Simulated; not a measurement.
# MgRu2B2, r2SCAN: a self-consistent calculation at fixed positions

Program: an electronic-structure code (development build), plane waves with its own PAW datasets. The cell is a slab in vacuum. It was generated, and needn't be a real material.

## Input

Lengths are in Å, energies in eV and positions fractional. Keys for the starting density, mixing and convergence are left out.

```yaml
crystal:
  lattice:
    - [3.674436, 0.0, 0.0]
    - [1.8445, -4.537585, 0.0]
    - [0.0, 0.0, 19.42528098]
  atoms:
    - { symbol: Mg, position: [0.846305, 0.289756, 0.56242589] }
    - { symbol: Ru, position: [0.729777, 0.552121, 0.43757411], spin: 0.25 }
    - { symbol: Ru, position: [0.149888, 0.702261, 0.52796891], spin: 0.25 }
    - { symbol: B, position: [0.302205, 0.367113, 0.45601682] }
    - { symbol: B, position: [0.570467, 0.8715, 0.50517856] }
kpoints:
  mp_grid: { grid: [5, 4, 1], shift: [0.0, 0.5, 0.0] }
magnetization:
  spin_polarized: true
scf:
  occupations: { method: fermi_dirac, width: 0.0111 }
  lower_state_search: "off"
hamiltonian:
  pseudopotentials: { kind: paw }
  xc: r2scan
efield:
  axis: 3
  dipole_correction: true
basis:
  ecutwfc: 500
```

## Result

- Free energy: -14016.4858 eV per cell, -2803.2972 eV per atom (its zero depends on the PAW datasets)
- Valence electrons: 48
- Spin: collinear
- Total spin moment of the cell: about 0.6 μB

Electrons near each atom are the smooth valence density's integral over a sphere (radii in Å: Mg 1.40, Ru 1.40, B 1.15). The spheres may overlap, only waves up to 11 Å⁻¹ are summed, and the values aren't ionic charges. The spin moments are the program's own, from other spheres that don't overlap.

| Atom | Electrons | Spin moment, μB |
|---|---|---|
| Mg 1 | 8.95 | -0.01 |
| Ru 2 | 15.53 | 0.33 |
| Ru 3 | 15.60 | 0.09 |
| B 4 | 2.97 | -0.02 |
| B 5 | 3.14 | -0.01 |

Long-wave Fourier components of the smooth valence density, as its integral over the cell times exp(-iG·r), in electrons:

| h k l | d, Å | Re | Im |
|---|---|---|---|
| 0 0 1 | 19.425 | -45.0 | -0.21 |
| 0 0 2 | 9.713 | 36.9 | 0.06 |
| 0 0 3 | 6.475 | -25.6 | 0.72 |
| 0 0 4 | 4.856 | 13.4 | -2.11 |
| 0 1 0 | 4.538 | -17.7 | 8.25 |
| 0 1 1 | 4.419 | 18.2 | -4.83 |
| 0 1 -1 | 4.419 | 14.4 | -11.7 |
| 0 1 2 | 4.111 | -15.9 | 2.21 |
| 0 1 -2 | 4.111 | -9.43 | 14.4 |
| 0 0 5 | 3.885 | -2.44 | 3.87 |
| 0 1 3 | 3.716 | 11.1 | -0.91 |
| 0 1 -3 | 3.716 | 3.88 | -15.7 |
| 1 1 0 | 3.408 | 6.83 | -6.58 |
| 1 0 0 | 3.404 | 7.19 | 7.14 |

This state isn't known to be the ground state.
